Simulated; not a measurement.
# CoO3Ca2, a composed functional: a self-consistent calculation at fixed positions

Program: an electronic-structure code (development build), plane waves with its own PAW datasets. The cell is strained, with displaced atoms. It was generated, and needn't be a real material.

## Input

Lengths are in Å, energies in eV and positions fractional. Keys for the starting density, mixing and convergence are left out.

```yaml
crystal:
  lattice:
    - [2.420032, 2.230412, -0.045446]
    - [2.421476, -2.231943, 0.007131]
    - [1.622869, 0.123331, -11.005414]
  atoms:
    - { symbol: Co, position: [0.67042, 0.688761, 0.502429], spin: 3.0 }
    - { symbol: O, position: [0.164056, 0.174169, 0.50611] }
    - { symbol: O, position: [0.81864, 0.869457, 0.314556] }
    - { symbol: Ca, position: [0.292803, 0.310546, 0.271142] }
    - { symbol: Ca, position: [0.191855, 0.190139, 0.724531] }
    - { symbol: O, position: [0.715497, 0.728721, 0.657809] }
kpoints:
  mp_grid: { grid: [3, 3, 1], shift: [0, 0, 0] }
magnetization:
  spin_polarized: true
scf:
  occupations: { method: fermi_dirac, width: 0.0201 }
hamiltonian:
  pseudopotentials: { kind: paw }
  xc:
    exchange: pbe
    correlation: pbe
    exx: [{ coeff: 0.196, omega: 0.533 }, { coeff: 0.08 }]
basis:
  ecutwfc: 420
```

## Result

The hybrid ran on the mesh above. Its free energy and density were then corrected to a 6×6×2 mesh, by adding the change that a PBE run showed between the two meshes.

- Free energy: -10464.4204 eV per cell, -1744.0701 eV per atom (its zero depends on the PAW datasets)
- Valence electrons: 55
- k-points at the start of the run: 5
- Spin: collinear
- Total spin moment of the cell: about 3.3 μB

Electrons near each atom are the smooth valence density's integral over a sphere (radii in Å: Co 1.39, O 0.95, Ca 1.40). The spheres may overlap, only waves up to 11 Å⁻¹ are summed, and the values aren't ionic charges. The spin moments are the program's own, from other spheres that don't overlap.

| Atom | Electrons | Spin moment, μB |
|---|---|---|
| Co 1 | 16.51 | 2.58 |
| O 2 | 5.58 | 0.26 |
| O 3 | 5.69 | 0.04 |
| Ca 4 | 8.62 | 0.00 |
| Ca 5 | 8.53 | -0.01 |
| O 6 | 5.73 | 0.14 |

Long-wave Fourier components of the smooth valence density, as its integral over the cell times exp(-iG·r), in electrons:

| h k l | d, Å | Re | Im |
|---|---|---|---|
| 0 0 1 | 10.990 | -30.9 | -0.07 |
| 0 0 2 | 5.495 | -0.68 | -2.33 |
| 0 0 3 | 3.663 | -2.88 | 4.18 |
| 0 1 0 | 3.269 | 0.02 | 4.80 |
| 1 0 0 | 3.256 | -2.16 | 4.87 |
| 1 0 1 | 3.231 | 3.21 | -8.79 |
| 0 1 1 | 3.212 | 0.84 | -9.13 |
| 0 1 -1 | 3.061 | 2.37 | -10.4 |
| 1 0 -1 | 3.024 | 3.37 | -10.2 |
| 1 0 2 | 2.964 | -4.08 | 13.6 |
| 0 1 2 | 2.925 | -2.90 | 14.6 |
| 0 0 4 | 2.748 | 21.9 | -2.00 |
| 0 1 -2 | 2.707 | -5.60 | 10.9 |
| 1 0 -2 | 2.663 | -5.55 | 10.4 |

This state isn't known to be the ground state.
